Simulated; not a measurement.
# Sr4Br8, PBE: a self-consistent calculation at fixed positions

Program: an electronic-structure code (development build), plane waves with its own PAW datasets. The cell is a known structure type with other elements put in, then strained and with its atoms displaced. It was generated, and needn't be a real material.

## Input

Lengths are in Å, energies in eV and positions fractional. Keys for the starting density, mixing and convergence are left out.

```yaml
crystal:
  lattice:
    - [6.945285, 0.070722, -0.084757]
    - [0.070722, 6.843778, 0.177733]
    - [-0.084757, 0.177733, 6.749928]
  atoms:
    - { symbol: Sr, position: [0.021246, 0.000607, 0.010453] }
    - { symbol: Sr, position: [0.487308, 0.002805, 0.502124] }
    - { symbol: Sr, position: [0.490327, 0.496056, 0.988343] }
    - { symbol: Sr, position: [0.975278, 0.506297, 0.521261] }
    - { symbol: Br, position: [0.391061, 0.392149, 0.411278] }
    - { symbol: Br, position: [0.160511, 0.583953, 0.916384] }
    - { symbol: Br, position: [0.856335, 0.13445, 0.620652] }
    - { symbol: Br, position: [0.61566, 0.861245, 0.12211] }
    - { symbol: Br, position: [0.644515, 0.62953, 0.584543] }
    - { symbol: Br, position: [0.90262, 0.408028, 0.111444] }
    - { symbol: Br, position: [0.112212, 0.868429, 0.375457] }
    - { symbol: Br, position: [0.367285, 0.132291, 0.901465] }
kpoints:
  mp_grid: { grid: [3, 3, 3], shift: [0.5, 0.0, 0.5] }
magnetization:
  spin_polarized: false
scf:
  occupations: { method: cold, width: 0.0392 }
  lower_state_search: "off"
hamiltonian:
  pseudopotentials: { kind: paw }
  xc: pbe
basis:
  ecutwfc: 420
```

## Result

- Free energy: -36459.3325 eV per cell, -3038.2777 eV per atom (its zero depends on the PAW datasets)
- Energy extrapolated to zero smearing: -36459.3325 eV per cell
- Valence electrons: 96
- k-points at the start of the run: 14
- Spin: not polarised

Electrons near each atom are the smooth valence density's integral over a sphere (radii in Å: Sr 1.40, Br 1.40). The spheres may overlap, only waves up to 11 Å⁻¹ are summed, and the values aren't ionic charges.

| Atom | Electrons |
|---|---|
| Sr 1 | 8.16 |
| Sr 2 | 8.15 |
| Sr 3 | 8.32 |
| Sr 4 | 8.26 |
| Br 5 | 6.24 |
| Br 6 | 6.42 |
| Br 7 | 6.24 |
| Br 8 | 6.23 |
| Br 9 | 6.36 |
| Br 10 | 6.27 |
| Br 11 | 6.28 |
| Br 12 | 6.29 |

Long-wave Fourier components of the smooth valence density, as its integral over the cell times exp(-iG·r), in electrons:

| h k l | d, Å | Re | Im |
|---|---|---|---|
| 1 0 0 | 6.942 | -0.63 | -1.27 |
| 0 1 0 | 6.836 | -3.10 | 0.34 |
| 0 0 1 | 6.741 | 0.14 | -0.57 |
| 0 1 1 | 4.931 | 2.99 | -2.21 |
| 1 1 0 | 4.924 | -1.80 | -1.16 |
| 1 0 -1 | 4.899 | 1.36 | -4.44 |
| 1 -1 0 | 4.819 | 0.65 | -0.95 |
| 1 0 1 | 4.776 | 0.60 | -6.11 |
| 0 1 -1 | 4.678 | -3.86 | 0.47 |
| 1 -1 -1 | 4.026 | 12.5 | 3.35 |
| 1 1 1 | 4.014 | 9.52 | 0.18 |
| 1 1 -1 | 3.939 | 10.7 | 0.75 |
| 1 -1 1 | 3.823 | 9.67 | 2.12 |
| 2 0 0 | 3.471 | 20.1 | 1.94 |

This state isn't known to be the ground state.
